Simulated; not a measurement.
# O9P3KNi, r2SCAN: a self-consistent calculation at fixed positions

Program: an electronic-structure code (development build), plane waves with its own PAW datasets. The cell is strained, with displaced atoms. It was generated, and needn't be a real material.

## Input

Lengths are in Å, energies in eV and positions fractional. Keys for the starting density, mixing and convergence are left out.

```yaml
crystal:
  lattice:
    - [5.095595, 2.942023, 2.377345]
    - [-5.063852, 2.914533, 2.34289]
    - [-0.007935, -5.843841, 2.344181]
  atoms:
    - { symbol: O, position: [0.636881, 0.907241, 0.94967] }
    - { symbol: O, position: [0.932532, 0.643413, 0.904819] }
    - { symbol: O, position: [0.90245, 0.950422, 0.635855] }
    - { symbol: P, position: [0.473272, 0.021752, 0.891212] }
    - { symbol: P, position: [0.89847, 0.477754, 0.033351] }
    - { symbol: P, position: [0.027687, 0.904857, 0.485305] }
    - { symbol: O, position: [0.270799, 0.863164, 0.6195] }
    - { symbol: O, position: [0.612628, 0.272312, 0.870642] }
    - { symbol: O, position: [0.860709, 0.6141, 0.274366] }
    - { symbol: K, position: [0.498828, 0.49864, 0.500019] }
    - { symbol: O, position: [0.367291, 0.112416, 0.074911] }
    - { symbol: O, position: [0.058492, 0.356108, 0.093307] }
    - { symbol: O, position: [0.092162, 0.070018, 0.353164] }
    - { symbol: Ni, position: [0.003244, 0.006148, 0.000769] }
kpoints:
  mp_grid: { grid: [3, 4, 4], shift: [0.5, 0.0, 0.0] }
magnetization:
  spin_polarized: false
scf:
  occupations: { method: gaussian, width: 0.0356 }
  lower_state_search: "off"
hamiltonian:
  pseudopotentials: { kind: paw }
  xc: r2scan
basis:
  ecutwfc: 500
```

## Result

- Free energy: -14787.8302 eV per cell, -1056.2736 eV per atom (its zero depends on the PAW datasets)
- Energy extrapolated to zero smearing: -14787.8216 eV per cell
- Valence electrons: 96
- k-points at the start of the run: 26
- Spin: not polarised

Electrons near each atom are the smooth valence density's integral over a sphere (radii in Å: O 0.95, P 1.39, K 1.40, Ni 1.38). The spheres may overlap, only waves up to 11 Å⁻¹ are summed, and the values aren't ionic charges.

| Atom | Electrons |
|---|---|
| O 1 | 5.99 |
| O 2 | 5.93 |
| O 3 | 6.02 |
| P 4 | 9.43 |
| P 5 | 9.25 |
| P 6 | 9.06 |
| O 7 | 6.00 |
| O 8 | 5.98 |
| O 9 | 5.95 |
| K 10 | 7.82 |
| O 11 | 5.87 |
| O 12 | 5.97 |
| O 13 | 5.88 |
| Ni 14 | 17.59 |

Long-wave Fourier components of the smooth valence density, as the integral over the cell of the density times exp(-iG·r), in electrons:

| h k l | d, Å | Re | Im |
|---|---|---|---|
| 1 0 0 | 5.532 | 22.4 | 3.40 |
| 0 0 1 | 5.492 | 23.0 | 2.30 |
| 0 1 0 | 5.491 | 22.7 | 1.32 |
| 1 0 -1 | 5.080 | 17.4 | 17.1 |
| 1 -1 0 | 5.080 | 19.0 | -16.6 |
| 0 1 -1 | 5.056 | 18.8 | -17.9 |
| 1 -1 1 | 3.733 | -4.46 | -6.60 |
| 1 1 -1 | 3.732 | -4.90 | -7.20 |
| 1 -1 -1 | 3.726 | -4.30 | 6.14 |
| 1 0 1 | 3.281 | 7.62 | -1.32 |
| 1 1 0 | 3.281 | 7.61 | -2.22 |
| 0 1 1 | 3.270 | 7.01 | -2.28 |
| 2 -1 0 | 3.019 | 16.8 | 1.16 |
| 2 0 -1 | 3.019 | 14.3 | -1.73 |

This state isn't known to be the ground state. Spin polarisation was switched off, and a magnetic state may lie much lower.
